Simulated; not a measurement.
# Pt4Hg2Se6, PBE: a self-consistent calculation at fixed positions

Program: an electronic-structure code (development build), plane waves with its own PAW datasets. The cell is strained, with displaced atoms. It was generated, and needn't be a real material.

## Input

Lengths are in Å, energies in eV and positions fractional. Keys for the starting density, mixing and convergence are left out.

```yaml
crystal:
  lattice:
    - [7.297589, -0.022898, -0.054961]
    - [-0.022898, 7.063218, -0.002058]
    - [-0.03961, -0.001483, 5.392029]
  atoms:
    - { symbol: Pt, position: [0.003765, 0.992422, 0.998461] }
    - { symbol: Pt, position: [0.505294, 0.99662, 0.985303] }
    - { symbol: Pt, position: [0.996804, 0.507453, 0.002983] }
    - { symbol: Pt, position: [0.496563, 0.493306, 0.006762] }
    - { symbol: Hg, position: [0.32122, 0.666817, 0.349674] }
    - { symbol: Hg, position: [0.66017, 0.331662, 0.646337] }
    - { symbol: Se, position: [0.818287, 0.17999, 0.237916] }
    - { symbol: Se, position: [0.818319, 0.638128, 0.257966] }
    - { symbol: Se, position: [0.368021, 0.179174, 0.240981] }
    - { symbol: Se, position: [0.182654, 0.819567, 0.749704] }
    - { symbol: Se, position: [0.63108, 0.822808, 0.74347] }
    - { symbol: Se, position: [0.170952, 0.357203, 0.755422] }
kpoints:
  mp_grid: { grid: [3, 3, 4], shift: [0.0, 0.0, 0.5] }
magnetization:
  spin_polarized: false
scf:
  occupations: { method: fermi_dirac }
  lower_state_search: "off"
hamiltonian:
  pseudopotentials: { kind: paw }
  xc: pbe
basis:
  ecutwfc: 420
```

## Result

- Free energy: -110526.8648 eV per cell, -9210.5721 eV per atom (its zero depends on the PAW datasets)
- Energy extrapolated to zero smearing: -110526.7146 eV per cell
- Valence electrons: 208
- k-points at the start of the run: 18
- Spin: not polarised

Electrons near each atom are the smooth valence density's integral over a sphere (radii in Å: Pt 1.40, Hg 1.40, Se 1.40). The spheres may overlap, only waves up to 11 Å⁻¹ are summed, and the values aren't ionic charges.

| Atom | Electrons |
|---|---|
| Pt 1 | 17.03 |
| Pt 2 | 17.57 |
| Pt 3 | 17.42 |
| Pt 4 | 16.82 |
| Hg 5 | 18.57 |
| Hg 6 | 18.56 |
| Se 7 | 15.01 |
| Se 8 | 15.27 |
| Se 9 | 15.25 |
| Se 10 | 15.11 |
| Se 11 | 15.54 |
| Se 12 | 15.22 |

Long-wave Fourier components of the smooth valence density, as the integral over the cell of the density times exp(-iG·r), in electrons:

| h k l | d, Å | Re | Im |
|---|---|---|---|
| 1 0 0 | 7.297 | -12.3 | -0.55 |
| 0 1 0 | 7.063 | -11.3 | 0.76 |
| 0 0 1 | 5.392 | 41.5 | 0.42 |
| 1 -1 0 | 5.091 | -13.8 | -2.09 |
| 1 1 0 | 5.059 | 7.74 | 2.73 |
| 1 0 -1 | 4.367 | 3.64 | 0.69 |
| 1 0 1 | 4.306 | 15.0 | -1.95 |
| 0 1 -1 | 4.287 | 14.7 | -4.46 |
| 0 1 1 | 4.284 | 4.81 | 1.36 |
| 1 -1 -1 | 3.720 | 14.8 | 0.86 |
| 1 1 -1 | 3.709 | -18.4 | 2.93 |
| 1 -1 1 | 3.683 | 1.67 | -0.94 |
| 1 1 1 | 3.670 | -13.9 | -0.70 |
| 2 0 0 | 3.648 | 3.02 | -3.06 |

This state isn't known to be the ground state.
